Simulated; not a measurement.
# Cd2Br6Cs2, a composed functional: a self-consistent calculation at fixed positions

Program: an electronic-structure code (development build), plane waves with its own PAW datasets. The cell is strained, with displaced atoms. It was generated, and needn't be a real material.

## Input

Lengths are in Å, energies in eV and positions fractional. Keys for the starting density, mixing and convergence are left out.

```yaml
crystal:
  lattice:
    - [3.512206, 6.063748, 0.03304]
    - [-3.519548, 6.067986, 0.072589]
    - [-0.033989, 0.052413, 6.134303]
  atoms:
    - { symbol: Cd, position: [0.981397, 0.999431, 0.007089] }
    - { symbol: Cd, position: [0.997915, 0.007026, 0.497431] }
    - { symbol: Br, position: [0.193522, 0.625386, 0.245744] }
    - { symbol: Br, position: [0.38229, 0.814807, 0.753223] }
    - { symbol: Br, position: [0.177488, 0.19428, 0.248459] }
    - { symbol: Br, position: [0.812624, 0.378899, 0.752692] }
    - { symbol: Br, position: [0.5832, 0.199365, 0.259166] }
    - { symbol: Br, position: [0.792452, 0.825109, 0.745771] }
    - { symbol: Cs, position: [0.661443, 0.668613, 0.230371] }
    - { symbol: Cs, position: [0.372121, 0.310451, 0.765189] }
kpoints:
  mp_grid: { grid: [3, 3, 3], shift: [0.0, 0.5, 0.0] }
magnetization:
  spin_polarized: false
scf:
  occupations: { method: fermi_dirac }
  lower_state_search: "off"
hamiltonian:
  pseudopotentials: { kind: paw }
  xc: { exchange: rpbe, correlation: lyp }
basis:
  ecutwfc: 420
```

## Result

- Free energy: -44613.6242 eV per cell, -4461.3624 eV per atom (its zero depends on the PAW datasets)
- Energy extrapolated to zero smearing: -44613.6242 eV per cell
- Valence electrons: 100
- k-points at the start of the run: 14
- Spin: not polarised

Electrons near each atom are the smooth valence density's integral over a sphere (radii in Å: Cd 1.40, Br 1.40, Cs 1.40). The spheres may overlap, only waves up to 11 Å⁻¹ are summed, and the values aren't ionic charges.

| Atom | Electrons |
|---|---|
| Cd 1 | 18.66 |
| Cd 2 | 18.65 |
| Br 3 | 6.19 |
| Br 4 | 6.19 |
| Br 5 | 6.20 |
| Br 6 | 6.19 |
| Br 7 | 6.20 |
| Br 8 | 6.20 |
| Cs 9 | 6.75 |
| Cs 10 | 6.76 |

Long-wave Fourier components of the smooth valence density, as its integral over the cell times exp(-iG·r), in electrons:

| h k l | d, Å | Re | Im |
|---|---|---|---|
| 0 0 1 | 6.133 | 1.38 | -1.03 |
| 0 1 0 | 6.086 | 30.3 | -1.45 |
| 1 0 0 | 6.080 | 26.4 | 2.46 |
| 1 1 0 | 6.065 | 28.8 | 1.58 |
| 0 1 1 | 4.360 | -2.16 | 1.52 |
| 1 1 1 | 4.350 | 1.39 | 1.36 |
| 1 0 -1 | 4.320 | 3.07 | 3.35 |
| 1 0 1 | 4.316 | -4.19 | -0.46 |
| 0 1 -1 | 4.281 | 0.72 | 0.68 |
| 1 1 -1 | 4.276 | -2.39 | 2.44 |
| 1 -1 0 | 3.516 | 31.1 | 1.42 |
| 1 2 0 | 3.507 | 30.7 | 1.59 |
| 2 1 0 | 3.504 | 31.4 | -0.17 |
| 1 2 1 | 3.072 | 0.88 | 1.96 |

This state isn't known to be the ground state.
